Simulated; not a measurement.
# SeCl4, PBE: a self-consistent calculation at fixed positions

Program: an electronic-structure code (development build), plane waves with its own PAW datasets. The system is an isolated atom, molecule or cluster in a periodic box.

## Input

Lengths are in Å, energies in eV and positions fractional. Keys for the starting density, mixing and convergence are left out.

```yaml
crystal:
  lattice:
    - [12.595785, 0.0, 0.0]
    - [0.0, 12.632548, 0.0]
    - [0.0, 0.0, 12.907776]
  atoms:
    - { symbol: Se, position: [0.536639148, 0.461919184, 0.50329008] }
    - { symbol: Cl, position: [0.586405841, 0.40345826, 0.375602541] }
    - { symbol: Cl, position: [0.575410754, 0.616214121, 0.516231488] }
    - { symbol: Cl, position: [0.615093983, 0.383785879, 0.624397459] }
    - { symbol: Cl, position: [0.384906017, 0.43408612, 0.519787531] }
kpoints:
  mp_grid: { grid: [1, 1, 1], shift: [0.0, 0.0, 0.0] }
magnetization:
  spin_polarized: false
scf:
  occupations: { method: fermi_dirac }
  lower_state_search: "off"
hamiltonian:
  pseudopotentials: { kind: paw }
  xc: pbe
basis:
  ecutwfc: 420
```

## Result

- Free energy: -9784.1909 eV per cell, -1956.8382 eV per atom (its zero depends on the PAW datasets)
- Energy extrapolated to zero smearing: -9784.1906 eV per cell
- Valence electrons: 44
- k-points at the start of the run: 1
- Spin: not polarised

Electrons near each atom are the smooth valence density's integral over a sphere (radii in Å: Se 1.40, Cl 1.28). The spheres may overlap, only waves up to 11 Å⁻¹ are summed, and the values aren't ionic charges.

| Atom | Electrons |
|---|---|
| Se 1 | 16.47 |
| Cl 2 | 6.53 |
| Cl 3 | 6.40 |
| Cl 4 | 6.33 |
| Cl 5 | 6.47 |

Long-wave Fourier components of the smooth valence density, as its integral over the cell times exp(-iG·r), in electrons:

| h k l | d, Å | Re | Im |
|---|---|---|---|
| 0 0 1 | 12.908 | -38.4 | 1.95 |
| 0 1 0 | 12.633 | -36.7 | -10.2 |
| 1 0 0 | 12.596 | -36.9 | 10.1 |
| 0 1 1 | 9.028 | 32.9 | 6.26 |
| 0 1 -1 | 9.028 | 32.0 | 8.76 |
| 1 0 1 | 9.015 | 32.0 | -8.64 |
| 1 0 -1 | 9.015 | 33.1 | -6.49 |
| 1 1 0 | 8.919 | 32.9 | 0.38 |
| 1 -1 0 | 8.919 | 29.2 | -15.5 |
| 1 1 1 | 7.338 | -28.1 | 0.72 |
| 1 1 -1 | 7.338 | -28.4 | -1.18 |
| 1 -1 1 | 7.338 | -27.0 | 11.9 |
| 1 -1 -1 | 7.338 | -27.4 | 11.2 |
| 0 0 2 | 6.454 | 26.1 | -3.39 |

This state isn't known to be the ground state.
